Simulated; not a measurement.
# Yb3Rh4Al4, a composed functional: a self-consistent calculation at fixed positions

Program: an electronic-structure code (development build), plane waves with its own PAW datasets. The cell is a crystal's, with a point defect. It was generated, and needn't be a real material.

## Input

Lengths are in Å, energies in eV and positions fractional. Keys for the starting density, mixing and convergence are left out.

```yaml
crystal:
  lattice:
    - [6.867626, 0.037364, -0.008305]
    - [0.022802, 4.110575, -0.011459]
    - [-0.009696, -0.021922, 8.01517]
  atoms:
    - { symbol: Yb, position: [0.491312, 0.771535, 0.19856] }
    - { symbol: Yb, position: [0.530698, 0.245919, 0.809897] }
    - { symbol: Yb, position: [0.973345, 0.797074, 0.311204] }
    - { symbol: Rh, position: [0.282124, 0.279995, 0.379378] }
    - { symbol: Rh, position: [0.280737, 0.719268, 0.862237] }
    - { symbol: Rh, position: [0.773722, 0.328099, 0.140684] }
    - { symbol: Rh, position: [0.750451, 0.687722, 0.633786] }
    - { symbol: Al, position: [0.126255, 0.253514, 0.040568] }
    - { symbol: Al, position: [0.391084, 0.750154, 0.556954] }
    - { symbol: Al, position: [0.618112, 0.211845, 0.43825] }
    - { symbol: Al, position: [0.852716, 0.767052, 0.95888] }
kpoints:
  mp_grid: { grid: [3, 5, 3], shift: [0.0, 0.5, 0.5] }
magnetization:
  spin_polarized: false
scf:
  occupations: { method: methfessel_paxton, width: 0.1063 }
  lower_state_search: standard
hamiltonian:
  pseudopotentials: { kind: paw }
  xc: { exchange: r2scan, correlation: pbesol }
basis:
  ecutwfc: 500
```

## Result

- Free energy: -69318.9017 eV per cell, -6301.7183 eV per atom (its zero depends on the PAW datasets)
- Energy extrapolated to zero smearing: -69318.9050 eV per cell
- Valence electrons: 152
- k-points at the start of the run: 23
- Spin: not polarised

Electrons near each atom are the smooth valence density's integral over a sphere (radii in Å: Yb 1.40, Rh 1.40, Al 1.40). The spheres may overlap, only waves up to 11 Å⁻¹ are summed, and the values aren't ionic charges.

| Atom | Electrons |
|---|---|
| Yb 1 | 22.20 |
| Yb 2 | 22.19 |
| Yb 3 | 22.13 |
| Rh 4 | 16.41 |
| Rh 5 | 16.31 |
| Rh 6 | 16.55 |
| Rh 7 | 16.24 |
| Al 8 | 2.05 |
| Al 9 | 2.31 |
| Al 10 | 2.39 |
| Al 11 | 2.17 |

Long-wave Fourier components of the smooth valence density, as its integral over the cell times exp(-iG·r), in electrons:

| h k l | d, Å | Re | Im |
|---|---|---|---|
| 0 0 1 | 8.015 | 5.35 | -20.5 |
| 1 0 0 | 6.867 | -26.1 | 7.37 |
| 1 0 -1 | 5.221 | -15.3 | 20.4 |
| 1 0 1 | 5.209 | -15.2 | -19.5 |
| 0 1 0 | 4.110 | -7.30 | 18.6 |
| 0 0 2 | 4.008 | -44.2 | 14.8 |
| 0 1 -1 | 3.666 | -16.0 | 0.78 |
| 0 1 1 | 3.649 | 12.7 | -11.4 |
| 1 1 0 | 3.544 | 2.96 | 10.3 |
| 1 -1 0 | 3.510 | 1.54 | -19.7 |
| 1 0 -2 | 3.465 | -26.5 | -10.4 |
| 1 0 2 | 3.458 | 54.8 | -1.93 |
| 2 0 0 | 3.434 | 5.28 | 13.8 |
| 1 1 -1 | 3.248 | 41.2 | -13.3 |

This state isn't known to be the ground state.
